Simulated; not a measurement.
# Cr2O2Br2, PBE: a self-consistent calculation at fixed positions

Program: an electronic-structure code (development build), plane waves with its own PAW datasets. The cell is strained, with displaced atoms. It was generated, and needn't be a real material.

## Input

Lengths are in Å, energies in eV and positions fractional. Keys for the starting density, mixing and convergence are left out.

```yaml
crystal:
  lattice:
    - [3.737282, 0.013479, 0.027999]
    - [0.011277, 3.120218, -0.017775]
    - [0.060593, -0.045977, 8.072519]
  atoms:
    - { symbol: Cr, position: [0.215152, 0.219855, 0.116585] }
    - { symbol: Cr, position: [0.639817, 0.733552, 0.879754] }
    - { symbol: O, position: [0.222087, 0.771576, 0.947152] }
    - { symbol: O, position: [0.722965, 0.191644, 0.045606] }
    - { symbol: Br, position: [0.230052, 0.713127, 0.315869] }
    - { symbol: Br, position: [0.730884, 0.279483, 0.691676] }
kpoints:
  mp_grid: { grid: [5, 6, 3], shift: [0.5, 0.0, 0.5] }
magnetization:
  spin_polarized: false
scf:
  occupations: { method: fermi_dirac }
  lower_state_search: "off"
hamiltonian:
  pseudopotentials: { kind: paw }
  xc: pbe
basis:
  ecutwfc: 420
```

## Result

- Free energy: -13455.8280 eV per cell, -2242.6380 eV per atom (its zero depends on the PAW datasets)
- Energy extrapolated to zero smearing: -13455.7059 eV per cell
- Valence electrons: 54
- k-points at the start of the run: 46
- Spin: not polarised

Electrons near each atom are the smooth valence density's integral over a sphere (radii in Å: Cr 1.40, O 0.95, Br 1.40). The spheres may overlap, only waves up to 11 Å⁻¹ are summed, and the values aren't ionic charges.

| Atom | Electrons |
|---|---|
| Cr 1 | 14.29 |
| Cr 2 | 14.99 |
| O 3 | 5.84 |
| O 4 | 5.72 |
| Br 5 | 6.37 |
| Br 6 | 6.47 |

Long-wave Fourier components of the smooth valence density, as its integral over the cell times exp(-iG·r), in electrons:

| h k l | d, Å | Re | Im |
|---|---|---|---|
| 0 0 1 | 8.071 | 25.5 | 0.55 |
| 0 0 2 | 4.036 | 3.91 | 0.69 |
| 1 0 0 | 3.737 | -4.44 | -2.13 |
| 1 0 1 | 3.411 | -18.5 | -7.64 |
| 1 0 -1 | 3.372 | 12.3 | 4.77 |
| 0 1 0 | 3.120 | 1.80 | 0.35 |
| 0 1 -1 | 2.921 | 13.1 | 1.97 |
| 0 1 1 | 2.899 | -6.87 | -1.95 |
| 1 0 2 | 2.763 | -7.43 | -6.74 |
| 1 0 -2 | 2.722 | 7.23 | 5.85 |
| 0 0 3 | 2.691 | -1.69 | -0.35 |
| 0 1 -2 | 2.482 | 25.1 | 2.63 |
| 0 1 2 | 2.455 | -20.3 | -3.08 |
| 1 1 0 | 2.404 | -2.60 | -6.36 |

This state isn't known to be the ground state.
